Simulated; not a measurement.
# Ag2Ga2Se4, PBE: a self-consistent calculation at fixed positions

Program: an electronic-structure code (development build), plane waves with its own PAW datasets. The cell is a known structure type with other elements put in, then strained and with its atoms displaced. It was generated, and needn't be a real material.

## Input

Lengths are in Å, energies in eV and positions fractional. Keys for the starting density, mixing and convergence are left out.

```yaml
crystal:
  lattice:
    - [-0.035578, -0.051704, 6.023596]
    - [3.851541, -3.755941, 3.021917]
    - [3.91979, 3.788613, -3.066564]
  atoms:
    - { symbol: Ag, position: [0.247199, 0.999872, 0.972014] }
    - { symbol: Ag, position: [0.741726, 0.027489, 0.99945] }
    - { symbol: Ga, position: [0.736331, 0.495795, 0.481103] }
    - { symbol: Ga, position: [0.23312, 0.52053, 0.490189] }
    - { symbol: Se, position: [0.622008, 0.52237, 0.788551] }
    - { symbol: Se, position: [0.175534, 0.187675, 0.560268] }
    - { symbol: Se, position: [0.30567, 0.527023, 0.147678] }
    - { symbol: Se, position: [0.85926, 0.823734, 0.534438] }
kpoints:
  mp_grid: { grid: [4, 4, 4], shift: [0.0, 0.0, 0.0] }
magnetization:
  spin_polarized: false
scf:
  occupations: { method: fermi_dirac }
  lower_state_search: "off"
hamiltonian:
  pseudopotentials: { kind: paw }
  xc: pbe
basis:
  ecutwfc: 420
```

## Result

- Free energy: -44624.0422 eV per cell, -5578.0053 eV per atom (its zero depends on the PAW datasets)
- Energy extrapolated to zero smearing: -44624.0361 eV per cell
- Valence electrons: 128
- k-points at the start of the run: 36
- Spin: not polarised

Electrons near each atom are the smooth valence density's integral over a sphere (radii in Å: Ag 1.40, Ga 1.40, Se 1.40). The spheres may overlap, only waves up to 11 Å⁻¹ are summed, and the values aren't ionic charges.

| Atom | Electrons |
|---|---|
| Ag 1 | 17.84 |
| Ag 2 | 17.81 |
| Ga 3 | 12.54 |
| Ga 4 | 12.68 |
| Se 5 | 15.30 |
| Se 6 | 15.18 |
| Se 7 | 15.08 |
| Se 8 | 15.18 |

Long-wave Fourier components of the smooth valence density, as the integral over the cell of the density times exp(-iG·r), in electrons:

| h k l | d, Å | Re | Im |
|---|---|---|---|
| 0 0 1 | 5.416 | -4.73 | 11.5 |
| 0 1 0 | 5.371 | -5.79 | 2.26 |
| 1 0 -1 | 4.787 | -6.23 | -2.54 |
| 1 1 0 | 4.734 | 4.37 | 3.13 |
| 1 1 -1 | 4.734 | -2.63 | 3.77 |
| 1 0 0 | 4.655 | -0.04 | -4.89 |
| 0 1 1 | 3.885 | 30.8 | 3.07 |
| 0 1 -1 | 3.746 | 26.5 | -7.12 |
| 1 0 -2 | 3.025 | 31.0 | 3.73 |
| 2 1 -1 | 3.011 | 0.40 | 4.88 |
| 1 -1 -1 | 2.988 | -34.8 | -6.84 |
| 1 2 0 | 2.982 | -32.2 | 4.38 |
| 1 1 1 | 2.978 | 34.7 | 0.10 |
| 1 1 -2 | 2.977 | -30.5 | 3.81 |

This state isn't known to be the ground state.
